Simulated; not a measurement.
# Hg3Sr3O6, PBE: a self-consistent calculation at fixed positions

Program: an electronic-structure code (development build), plane waves with its own PAW datasets. The cell is strained, with displaced atoms. It was generated, and needn't be a real material.

## Input

Lengths are in Å, energies in eV and positions fractional. Keys for the starting density, mixing and convergence are left out.

```yaml
crystal:
  lattice:
    - [3.797311, -0.010844, 0.016898]
    - [-1.908047, 3.296811, -0.022383]
    - [0.083721, -0.07971, 18.75145]
  atoms:
    - { symbol: Hg, position: [0.378723, 0.012133, 0.669636] }
    - { symbol: Hg, position: [0.037974, 0.378158, 0.331043] }
    - { symbol: Hg, position: [0.638538, 0.638587, 0.999234] }
    - { symbol: Sr, position: [0.360911, 0.001959, 0.16878] }
    - { symbol: Sr, position: [0.982554, 0.373962, 0.831238] }
    - { symbol: Sr, position: [0.680792, 0.658707, 0.502289] }
    - { symbol: O, position: [0.652017, 0.630401, 0.105318] }
    - { symbol: O, position: [0.384049, 0.991624, 0.762689] }
    - { symbol: O, position: [0.985128, 0.366201, 0.439615] }
    - { symbol: O, position: [0.623463, 0.615786, 0.899719] }
    - { symbol: O, position: [0.98961, 0.351048, 0.233097] }
    - { symbol: O, position: [0.366003, 0.975, 0.565432] }
kpoints:
  mp_grid: { grid: [6, 6, 1], shift: [0.0, 0.5, 0.0] }
magnetization:
  spin_polarized: false
scf:
  occupations: { method: fermi_dirac }
  lower_state_search: "off"
hamiltonian:
  pseudopotentials: { kind: paw }
  xc: pbe
basis:
  ecutwfc: 420
```

## Result

- Free energy: -55481.4899 eV per cell, -4623.4575 eV per atom (its zero depends on the PAW datasets)
- Energy extrapolated to zero smearing: -55481.4899 eV per cell
- Valence electrons: 126
- k-points at the start of the run: 18
- Spin: not polarised

Electrons near each atom are the smooth valence density's integral over a sphere (radii in Å: Hg 1.40, Sr 1.40, O 0.95). The spheres may overlap, only waves up to 11 Å⁻¹ are summed, and the values aren't ionic charges.

| Atom | Electrons |
|---|---|
| Hg 1 | 19.31 |
| Hg 2 | 18.96 |
| Hg 3 | 18.97 |
| Sr 4 | 8.15 |
| Sr 5 | 8.16 |
| Sr 6 | 8.18 |
| O 7 | 5.65 |
| O 8 | 5.86 |
| O 9 | 5.63 |
| O 10 | 5.73 |
| O 11 | 5.75 |
| O 12 | 5.67 |

Long-wave Fourier components of the smooth valence density, as the integral over the cell of the density times exp(-iG·r), in electrons:

| h k l | d, Å | Re | Im |
|---|---|---|---|
| 0 0 1 | 18.750 | -0.07 | 0.30 |
| 0 0 2 | 9.375 | -1.46 | -0.70 |
| 0 0 3 | 6.250 | 17.1 | 0.64 |
| 0 0 4 | 4.688 | 3.26 | 1.17 |
| 0 0 5 | 3.750 | -2.88 | 1.74 |
| 1 -1 0 | 3.297 | -9.46 | -0.10 |
| 0 1 0 | 3.291 | -9.56 | 0.80 |
| 1 0 0 | 3.281 | -9.05 | 0.37 |
| 1 -1 1 | 3.254 | 46.7 | -4.10 |
| 0 1 -1 | 3.246 | -3.94 | -6.22 |
| 1 -1 -1 | 3.241 | 5.12 | 1.85 |
| 0 1 1 | 3.237 | -22.9 | 39.0 |
| 1 0 1 | 3.234 | -6.57 | -5.83 |
| 1 0 -1 | 3.230 | -19.9 | 41.9 |

This state isn't known to be the ground state.
